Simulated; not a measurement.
# K2F6RhNa, PBE: a self-consistent calculation at fixed positions

Program: an electronic-structure code (development build), plane waves with its own PAW datasets. The cell is strained, with displaced atoms. It was generated, and needn't be a real material.

## Input

Lengths are in Å, energies in eV and positions fractional. Keys for the starting density, mixing and convergence are left out.

```yaml
crystal:
  lattice:
    - [0.000887, 4.113269, 4.09246]
    - [3.96885, -0.025089, 4.118436]
    - [3.955942, 4.126337, -0.012181]
  atoms:
    - { symbol: K, position: [0.266218, 0.253816, 0.219506] }
    - { symbol: K, position: [0.768995, 0.784574, 0.740801] }
    - { symbol: F, position: [0.780439, 0.221617, 0.217503] }
    - { symbol: F, position: [0.287528, 0.756884, 0.188621] }
    - { symbol: F, position: [0.255531, 0.785045, 0.767875] }
    - { symbol: F, position: [0.758889, 0.251069, 0.769881] }
    - { symbol: F, position: [0.245621, 0.272055, 0.752217] }
    - { symbol: F, position: [0.749336, 0.76855, 0.251356] }
    - { symbol: Rh, position: [0.028756, 0.037027, 0.961731] }
    - { symbol: Na, position: [0.506102, 0.483652, 0.529442] }
kpoints:
  mp_grid: { grid: [4, 4, 4], shift: [0.5, 0.0, 0.5] }
magnetization:
  spin_polarized: false
scf:
  occupations: { method: fermi_dirac }
  lower_state_search: "off"
hamiltonian:
  pseudopotentials: { kind: paw }
  xc: pbe
basis:
  ecutwfc: 420
```

## Result

- Free energy: -15819.6465 eV per cell, -1581.9647 eV per atom (its zero depends on the PAW datasets)
- Energy extrapolated to zero smearing: -15819.6455 eV per cell
- Valence electrons: 86
- k-points at the start of the run: 32
- Spin: not polarised

Electrons near each atom are the smooth valence density's integral over a sphere (radii in Å: K 1.40, F 0.96, Rh 1.40, Na 1.40). The spheres may overlap, only waves up to 11 Å⁻¹ are summed, and the values aren't ionic charges.

| Atom | Electrons |
|---|---|
| K 1 | 7.84 |
| K 2 | 7.84 |
| F 3 | 6.86 |
| F 4 | 6.71 |
| F 5 | 6.86 |
| F 6 | 6.76 |
| F 7 | 6.80 |
| F 8 | 6.68 |
| Rh 9 | 17.62 |
| Na 10 | 8.88 |

Long-wave Fourier components of the smooth valence density, as its integral over the cell times exp(-iG·r), in electrons:

| h k l | d, Å | Re | Im |
|---|---|---|---|
| 0 1 0 | 4.720 | 9.54 | -4.02 |
| 0 0 1 | 4.699 | 11.8 | 5.17 |
| 1 1 1 | 4.682 | 8.83 | -1.49 |
| 1 0 0 | 4.681 | 5.77 | -2.04 |
| 1 0 1 | 4.132 | 20.0 | -1.64 |
| 1 1 0 | 4.111 | 18.9 | -4.19 |
| 0 1 1 | 3.962 | 20.2 | -1.29 |
| 0 1 -1 | 2.928 | 14.8 | -3.12 |
| 2 1 1 | 2.901 | 14.6 | -5.66 |
| 1 -1 0 | 2.864 | 16.0 | 3.49 |
| 1 2 1 | 2.858 | 15.6 | -3.22 |
| 1 1 2 | 2.856 | 16.7 | -3.03 |
| 1 0 -1 | 2.848 | 13.7 | -6.84 |
| 1 -1 1 | 2.490 | 1.76 | 4.44 |

This state isn't known to be the ground state.
